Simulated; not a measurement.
# Te2Ta2O8, r2SCAN: a self-consistent calculation at fixed positions

Program: an electronic-structure code (development build), plane waves with its own PAW datasets. The cell is a known structure type with other elements put in, then strained and with its atoms displaced. It was generated, and needn't be a real material.

## Input

Lengths are in Å, energies in eV and positions fractional. Keys for the starting density, mixing and convergence are left out.

```yaml
crystal:
  lattice:
    - [5.292111, 0.129575, 0.04379]
    - [0.138213, 5.857412, 0.121532]
    - [-0.573123, 0.102224, 5.249192]
  atoms:
    - { symbol: Te, position: [0.512003, 0.733794, 0.24807] }
    - { symbol: Te, position: [0.491099, 0.260354, 0.741125] }
    - { symbol: Ta, position: [0.001657, 0.205814, 0.252033] }
    - { symbol: Ta, position: [0.997698, 0.803296, 0.747822] }
    - { symbol: O, position: [0.251411, 0.410475, 0.393347] }
    - { symbol: O, position: [0.752508, 0.42391, 0.094555] }
    - { symbol: O, position: [0.746797, 0.579366, 0.608102] }
    - { symbol: O, position: [0.248514, 0.581415, 0.890574] }
    - { symbol: O, position: [0.237955, 0.066579, 0.998461] }
    - { symbol: O, position: [0.779546, 0.069684, 0.499113] }
    - { symbol: O, position: [0.769151, 0.929966, 0.001385] }
    - { symbol: O, position: [0.233119, 0.935465, 0.508987] }
kpoints:
  mp_grid: { grid: [4, 3, 4], shift: [0.0, 0.0, 0.0] }
magnetization:
  spin_polarized: false
scf:
  occupations: { method: fermi_dirac }
  lower_state_search: "off"
hamiltonian:
  pseudopotentials: { kind: paw }
  xc: r2scan
basis:
  ecutwfc: 500
```

## Result

- Free energy: -38426.5625 eV per cell, -3202.2135 eV per atom (its zero depends on the PAW datasets)
- Energy extrapolated to zero smearing: -38426.4771 eV per cell
- Valence electrons: 106
- k-points at the start of the run: 26
- Spin: not polarised

Electrons near each atom are the smooth valence density's integral over a sphere (radii in Å: Te 1.40, Ta 1.40, O 0.95). The spheres may overlap, only waves up to 11 Å⁻¹ are summed, and the values aren't ionic charges.

| Atom | Electrons |
|---|---|
| Te 1 | 13.67 |
| Te 2 | 13.66 |
| Ta 3 | 11.52 |
| Ta 4 | 11.49 |
| O 5 | 5.68 |
| O 6 | 5.70 |
| O 7 | 5.64 |
| O 8 | 5.70 |
| O 9 | 5.67 |
| O 10 | 5.73 |
| O 11 | 5.69 |
| O 12 | 5.70 |

Long-wave Fourier components of the smooth valence density, as its integral over the cell times exp(-iG·r), in electrons:

| h k l | d, Å | Re | Im |
|---|---|---|---|
| 0 1 0 | 5.848 | 4.88 | -0.39 |
| 1 0 0 | 5.260 | -3.24 | 0.18 |
| 0 0 1 | 5.250 | -0.61 | 0.71 |
| 1 1 0 | 4.017 | 7.07 | -0.71 |
| 0 1 1 | 3.992 | -0.19 | 1.89 |
| 1 0 -1 | 3.921 | -1.38 | 0.39 |
| 0 1 -1 | 3.827 | -0.76 | 0.54 |
| 1 -1 0 | 3.813 | 10.8 | -0.21 |
| 1 0 1 | 3.540 | 1.28 | 0.36 |
| 1 1 -1 | 3.268 | 31.5 | -1.26 |
| 1 -1 -1 | 3.246 | -33.3 | 0.80 |
| 1 1 1 | 3.118 | -32.2 | 0.24 |
| 1 -1 1 | 2.946 | 30.0 | -0.36 |
| 0 2 0 | 2.924 | -7.18 | -0.03 |

This state isn't known to be the ground state.
